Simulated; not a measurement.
# GeOEr3, PBE: a self-consistent calculation at fixed positions

Program: an electronic-structure code (development build), plane waves with its own PAW datasets. The cell is a known structure type with other elements put in, then strained and with its atoms displaced. It was generated, and needn't be a real material.

## Input

Lengths are in Å, energies in eV and positions fractional. Keys for the starting density, mixing and convergence are left out.

```yaml
crystal:
  lattice:
    - [4.788558, -0.205885, 0.106421]
    - [-0.205885, 4.850635, 0.012983]
    - [0.106421, 0.012983, 4.862667]
  atoms:
    - { symbol: Ge, position: [0.005229, 0.030443, 0.033806] }
    - { symbol: O, position: [0.506317, 0.429422, 0.527833] }
    - { symbol: Er, position: [0.996793, 0.503282, 0.51513] }
    - { symbol: Er, position: [0.557006, 0.024747, 0.497004] }
    - { symbol: Er, position: [0.530867, 0.500633, 0.005956] }
kpoints:
  mp_grid: { grid: [4, 4, 4], shift: [0.0, 0.5, 0.5] }
magnetization:
  spin_polarized: false
scf:
  occupations: { method: fermi_dirac }
  lower_state_search: "off"
hamiltonian:
  pseudopotentials: { kind: paw }
  xc: pbe
basis:
  ecutwfc: 420
```

## Result

- Free energy: -41125.0751 eV per cell, -8225.0150 eV per atom (its zero depends on the PAW datasets)
- Energy extrapolated to zero smearing: -41124.2865 eV per cell
- Valence electrons: 86
- k-points at the start of the run: 32
- Spin: not polarised

Electrons near each atom are the smooth valence density's integral over a sphere (radii in Å: Ge 1.40, O 0.95, Er 1.40). The spheres may overlap, only waves up to 11 Å⁻¹ are summed, and the values aren't ionic charges.

| Atom | Electrons |
|---|---|
| Ge 1 | 12.79 |
| O 2 | 5.73 |
| Er 3 | 20.08 |
| Er 4 | 20.28 |
| Er 5 | 20.05 |

Long-wave Fourier components of the smooth valence density, as its integral over the cell times exp(-iG·r), in electrons:

| h k l | d, Å | Re | Im |
|---|---|---|---|
| 0 0 1 | 4.859 | -11.7 | -0.90 |
| 0 1 0 | 4.837 | -11.5 | -7.04 |
| 1 0 0 | 4.772 | -10.1 | 10.1 |
| 1 -1 0 | 3.552 | -1.18 | -1.10 |
| 1 0 1 | 3.483 | -1.36 | -4.08 |
| 0 1 1 | 3.442 | -1.46 | -1.81 |
| 0 1 -1 | 3.414 | -1.22 | 6.45 |
| 1 0 -1 | 3.331 | -1.52 | -2.61 |
| 1 1 0 | 3.261 | 0.54 | 4.15 |
| 1 -1 1 | 2.905 | 48.2 | -4.40 |
| 1 -1 -1 | 2.831 | 46.0 | 1.38 |
| 1 1 1 | 2.754 | 43.3 | -15.9 |
| 1 1 -1 | 2.664 | 43.6 | -10.1 |
| 0 0 2 | 2.429 | 48.5 | -7.62 |

This state isn't known to be the ground state.
